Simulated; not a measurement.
# Ti2Gd2Si2, r2SCAN +U: a self-consistent calculation at fixed positions

Program: an electronic-structure code (development build), plane waves with its own PAW datasets. The cell is strained, with displaced atoms. It was generated, and needn't be a real material.

## Input

Lengths are in Å, energies in eV and positions fractional. Keys for the starting density, mixing and convergence are left out.

```yaml
crystal:
  lattice:
    - [3.976373, 0.027573, -0.011706]
    - [0.027573, 4.04767, -0.051524]
    - [-0.022105, -0.097292, 7.550959]
  atoms:
    - { symbol: Ti, position: [0.719851, 0.283467, 0.996529], spin: 1.0 }
    - { symbol: Ti, position: [0.240094, 0.72654, 0.000734], spin: -1.0 }
    - { symbol: Gd, position: [0.272678, 0.251277, 0.65478], spin: 7.0 }
    - { symbol: Gd, position: [0.732986, 0.738115, 0.394677], spin: -7.0 }
    - { symbol: Si, position: [0.262054, 0.289957, 0.237089] }
    - { symbol: Si, position: [0.710192, 0.741013, 0.753069] }
kpoints:
  mp_grid: { grid: [5, 5, 3], shift: [0.5, 0.0, 0.5] }
magnetization:
  spin_polarized: true
scf:
  occupations: { method: fermi_dirac }
hamiltonian:
  pseudopotentials: { kind: paw }
  xc: r2scan
  hubbard:
    projectors: all-electron-ortho-atomic
    sites:
      - { species: Gd, l: f, u_eff: 3.81 }
      - { species: Ti, l: d, u_eff: 5.99 }
basis:
  ecutwfc: 500
```

## Result

- Free energy: -24974.0243 eV per cell, -4162.3374 eV per atom (its zero depends on the PAW datasets)
- Energy extrapolated to zero smearing: -24974.0045 eV per cell
- Valence electrons: 68
- k-points at the start of the run: 38
- Spin: collinear
- Total spin moment of the cell: about -16.0 μB

Electrons near each atom are the smooth valence density's integral over a sphere (radii in Å: Ti 1.40, Gd 1.40, Si 1.40). The spheres may overlap, only waves up to 11 Å⁻¹ are summed, and the values aren't ionic charges. The spin moments are the program's own, from other spheres that don't overlap.

| Atom | Electrons | Spin moment, μB |
|---|---|---|
| Ti 1 | 10.91 | 1.44 |
| Ti 2 | 10.99 | -1.61 |
| Gd 3 | 15.87 | -7.27 |
| Gd 4 | 15.80 | -7.24 |
| Si 5 | 3.52 | 0.15 |
| Si 6 | 3.70 | 0.14 |

Long-wave Fourier components of the smooth valence density, as its integral over the cell times exp(-iG·r), in electrons:

| h k l | d, Å | Re | Im |
|---|---|---|---|
| 0 0 1 | 7.549 | 0.23 | 3.63 |
| 0 1 0 | 4.046 | -4.93 | 0.20 |
| 1 0 0 | 3.976 | -5.00 | -0.22 |
| 0 0 2 | 3.775 | 11.7 | 0.49 |
| 0 1 -1 | 3.605 | -16.2 | -3.48 |
| 0 1 1 | 3.529 | 11.6 | -1.86 |
| 1 0 -1 | 3.526 | -12.4 | -1.99 |
| 1 0 1 | 3.510 | 14.2 | -3.91 |
| 1 1 0 | 2.856 | -7.48 | 1.03 |
| 1 -1 0 | 2.817 | 8.01 | -2.74 |
| 0 1 -2 | 2.796 | 16.0 | 6.66 |
| 1 0 -2 | 2.745 | 18.3 | 5.36 |
| 1 0 2 | 2.730 | -18.8 | 5.80 |
| 0 1 2 | 2.726 | -20.1 | 5.23 |

This state isn't known to be the ground state.
